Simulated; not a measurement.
# Cu2O4Ag2, PBE +U: a self-consistent calculation at fixed positions

Program: an electronic-structure code (development build), plane waves with its own PAW datasets. The cell matches entry 3000419 of the Crystallography Open Database, at 0.990 times its volume per atom.

## Input

Lengths are in Å, energies in eV and positions fractional. Keys for the starting density, mixing and convergence are left out.

```yaml
crystal:
  lattice:
    - [3.02922203, 0.0, 0.0]
    - [-1.51461102, 2.62338203, 0.0]
    - [0.0, 0.0, 12.35511914]
  atoms:
    - { symbol: Cu, position: [0.0, 0.0, 0.0] }
    - { symbol: Cu, position: [0.0, 0.0, 0.5] }
    - { symbol: O, position: [0.33333, 0.66667, 0.08333] }
    - { symbol: O, position: [0.66667, 0.33333, 0.58333] }
    - { symbol: O, position: [0.33333, 0.66667, 0.41667] }
    - { symbol: O, position: [0.66667, 0.33333, 0.91667] }
    - { symbol: Ag, position: [0.33333, 0.66667, 0.25] }
    - { symbol: Ag, position: [0.66667, 0.33333, 0.75] }
kpoints:
  mp_grid: { grid: [7, 7, 2], shift: [0.0, 0.0, 0.5] }
magnetization:
  spin_polarized: true
scf:
  occupations: { method: fermi_dirac, width: 0.0207 }
hamiltonian:
  pseudopotentials: { kind: paw }
  xc: pbe
  hubbard:
    projectors: all-electron-ortho-atomic
    sites: [{ species: Cu, l: d, u_eff: 2.93 }]
basis:
  ecutwfc: 420
```

## Result

- Free energy: -30692.2463 eV per cell, -3836.5308 eV per atom (its zero depends on the PAW datasets)
- Energy extrapolated to zero smearing: -30692.2447 eV per cell
- Valence electrons: 100
- k-points at the start of the run: 8
- Spin: collinear
- Total spin moment of the cell: about -3.7 μB

Electrons near each atom are the smooth valence density's integral over a sphere (radii in Å: Cu 1.40, O 0.95, Ag 1.40). The spheres may overlap, only waves up to 11 Å⁻¹ are summed, and the values aren't ionic charges. The spin moments are the program's own, from other spheres that don't overlap.

| Atom | Electrons | Spin moment, μB |
|---|---|---|
| Cu 1 | 18.98 | -0.83 |
| Cu 2 | 18.98 | -0.83 |
| O 3 | 5.60 | -0.44 |
| O 4 | 5.60 | -0.44 |
| O 5 | 5.60 | -0.44 |
| O 6 | 5.60 | -0.44 |
| Ag 7 | 18.15 | -0.07 |
| Ag 8 | 18.15 | -0.07 |

Long-wave Fourier components of the smooth valence density, as the integral over the cell of the density times exp(-iG·r), in electrons:

| h k l | d, Å | Re | Im |
|---|---|---|---|
| 0 0 2 | 6.178 | 12.4 | 0.00 |
| 0 0 4 | 3.089 | 45.9 | 0.00 |
| 0 1 0 | 2.623 | 7.72 | 0.00 |
| 1 0 0 | 2.623 | 7.72 | 0.00 |
| 1 -1 0 | 2.623 | 7.72 | 0.00 |
| 1 0 1 | 2.566 | -25.9 | 0.00 |
| 1 0 -1 | 2.566 | 25.9 | 0.00 |
| 0 1 1 | 2.566 | 25.9 | 0.00 |
| 0 1 -1 | 2.566 | -25.9 | 0.00 |
| 1 -1 1 | 2.566 | 25.9 | 0.00 |
| 1 -1 -1 | 2.566 | -25.9 | 0.00 |
| 1 0 2 | 2.415 | 32.5 | 0.00 |
| 1 0 -2 | 2.415 | 32.5 | 0.00 |
| 0 1 2 | 2.415 | 32.5 | 0.00 |

This state isn't known to be the ground state.
